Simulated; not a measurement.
# CH4, PBE: a self-consistent calculation at fixed positions

Program: an electronic-structure code (development build), plane waves with its own PAW datasets. The system is an isolated atom, molecule or cluster in a periodic box.

## Input

Lengths are in Å, energies in eV and positions fractional. Keys for the starting density, mixing and convergence are left out.

```yaml
crystal:
  lattice:
    - [12.582201, 0.0, 0.0]
    - [0.0, 12.412292, 0.0]
    - [0.0, 0.0, 12.570665]
  atoms:
    - { symbol: C, position: [0.508527268, 0.525660324, 0.488441967] }
    - { symbol: H, position: [0.532212681, 0.539038275, 0.566444446] }
    - { symbol: H, position: [0.504684889, 0.439087466, 0.474208156] }
    - { symbol: H, position: [0.433158077, 0.560912534, 0.474307987] }
    - { symbol: H, position: [0.566841923, 0.559734615, 0.433555554] }
kpoints:
  mp_grid: { grid: [1, 1, 1], shift: [0.0, 0.0, 0.0] }
magnetization:
  spin_polarized: false
scf:
  occupations: { method: fermi_dirac }
  lower_state_search: "off"
hamiltonian:
  pseudopotentials: { kind: paw }
  xc: pbe
basis:
  ecutwfc: 420
```

## Result

- Free energy: -315.6260 eV per cell, -63.1252 eV per atom (its zero depends on the PAW datasets)
- Energy extrapolated to zero smearing: -315.6260 eV per cell
- Valence electrons: 8
- k-points at the start of the run: 1
- Spin: not polarised

Electrons near each atom are the smooth valence density's integral over a sphere (radii in Å: C 1.06, H 0.66). The spheres may overlap, only waves up to 11 Å⁻¹ are summed, and the values aren't ionic charges.

| Atom | Electrons |
|---|---|
| C 1 | 4.69 |
| H 2 | 0.94 |
| H 3 | 0.87 |
| H 4 | 0.91 |
| H 5 | 0.87 |

Long-wave Fourier components of the smooth valence density, as its integral over the cell times exp(-iG·r), in electrons:

| h k l | d, Å | Re | Im |
|---|---|---|---|
| 1 0 0 | 12.582 | -7.59 | 0.43 |
| 0 0 1 | 12.571 | -7.58 | -0.60 |
| 0 1 0 | 12.412 | -7.49 | 1.21 |
| 1 0 1 | 8.893 | 7.24 | 0.16 |
| 1 0 -1 | 8.893 | 7.17 | -0.92 |
| 1 1 0 | 8.836 | 7.05 | -1.53 |
| 1 -1 0 | 8.836 | 7.18 | 0.71 |
| 0 1 1 | 8.832 | 7.20 | -0.59 |
| 0 1 -1 | 8.832 | 7.02 | -1.68 |
| 1 1 1 | 7.229 | -6.81 | 0.93 |
| 1 1 -1 | 7.229 | -6.60 | 1.89 |
| 1 -1 1 | 7.229 | -6.76 | -1.20 |
| 1 -1 -1 | 7.229 | -6.85 | -0.18 |
| 2 0 0 | 6.291 | 6.49 | -0.78 |

This state isn't known to be the ground state.
